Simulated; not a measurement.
# Ba2MnMoO6, PBE +U: a self-consistent calculation at fixed positions

Program: an electronic-structure code (development build), plane waves with its own PAW datasets. The cell is a crystal's, with a point defect. It was generated, and needn't be a real material.

## Input

Lengths are in Å, energies in eV and positions fractional. Keys for the starting density, mixing and convergence are left out.

```yaml
crystal:
  lattice:
    - [0.23922, 3.964084, 3.998828]
    - [4.0901, 0.039863, 4.198185]
    - [4.056962, 4.130304, 0.073]
  atoms:
    - { symbol: Ba, position: [0.257012, 0.243267, 0.249417] }
    - { symbol: Ba, position: [0.748354, 0.744752, 0.750146] }
    - { symbol: Mn, position: [0.993341, 0.011429, 0.999674], spin: 4.5 }
    - { symbol: Mo, position: [0.499411, 0.501238, 0.492744], spin: 2.0 }
    - { symbol: O, position: [0.726563, 0.273235, 0.267292] }
    - { symbol: O, position: [0.275087, 0.72744, 0.268424] }
    - { symbol: O, position: [0.271511, 0.726745, 0.72748] }
    - { symbol: O, position: [0.722095, 0.273295, 0.732018] }
    - { symbol: O, position: [0.282981, 0.26499, 0.723297] }
    - { symbol: O, position: [0.719898, 0.722286, 0.285746] }
kpoints:
  mp_grid: { grid: [4, 4, 4], shift: [0.5, 0.5, 0.0] }
magnetization:
  spin_polarized: true
scf:
  occupations: { method: fermi_dirac }
  lower_state_search: "off"
hamiltonian:
  pseudopotentials: { kind: paw }
  xc: pbe
  hubbard:
    projectors: all-electron-ortho-atomic
    sites:
      - { species: Mn, l: d, u_eff: 6.55 }
      - { species: Mo, l: d, u_eff: 2.86 }
basis:
  ecutwfc: 420
```

## Result

- Free energy: -24160.7345 eV per cell, -2416.0735 eV per atom (its zero depends on the PAW datasets)
- Energy extrapolated to zero smearing: -24160.7345 eV per cell
- Valence electrons: 85
- k-points at the start of the run: 32
- Spin: collinear
- Total spin moment of the cell: about 5.0 μB

Electrons near each atom are the smooth valence density's integral over a sphere (radii in Å: Ba 1.40, Mn 1.40, Mo 1.40, O 0.95). The spheres may overlap, only waves up to 11 Å⁻¹ are summed, and the values aren't ionic charges. The spin moments are the program's own, from other spheres that don't overlap.

| Atom | Electrons | Spin moment, μB |
|---|---|---|
| Ba 1 | 7.44 | 0.00 |
| Ba 2 | 7.43 | 0.00 |
| Mn 3 | 14.14 | 4.18 |
| Mo 4 | 15.00 | 0.03 |
| O 5 | 5.85 | 0.01 |
| O 6 | 5.83 | 0.02 |
| O 7 | 5.81 | 0.01 |
| O 8 | 5.80 | 0.02 |
| O 9 | 5.81 | 0.02 |
| O 10 | 5.83 | 0.02 |

Long-wave Fourier components of the smooth valence density, as its integral over the cell times exp(-iG·r), in electrons:

| h k l | d, Å | Re | Im |
|---|---|---|---|
| 1 1 1 | 4.770 | -2.08 | -0.79 |
| 0 1 0 | 4.702 | -2.50 | -0.89 |
| 0 0 1 | 4.652 | -2.57 | -0.34 |
| 1 0 0 | 4.401 | -3.50 | 0.47 |
| 1 1 0 | 4.053 | 21.8 | -0.79 |
| 1 0 1 | 4.021 | 21.5 | 0.93 |
| 0 1 1 | 3.943 | 21.5 | -0.95 |
| 1 2 1 | 2.929 | 15.7 | -0.91 |
| 0 1 -1 | 2.904 | 15.7 | -1.62 |
| 1 1 2 | 2.893 | 15.4 | -0.08 |
| 2 1 1 | 2.808 | 15.1 | 0.68 |
| 1 -1 0 | 2.743 | 14.4 | 0.32 |
| 1 0 -1 | 2.733 | 14.6 | 0.02 |
| 1 2 0 | 2.496 | 4.56 | -0.61 |

This state isn't known to be the ground state.
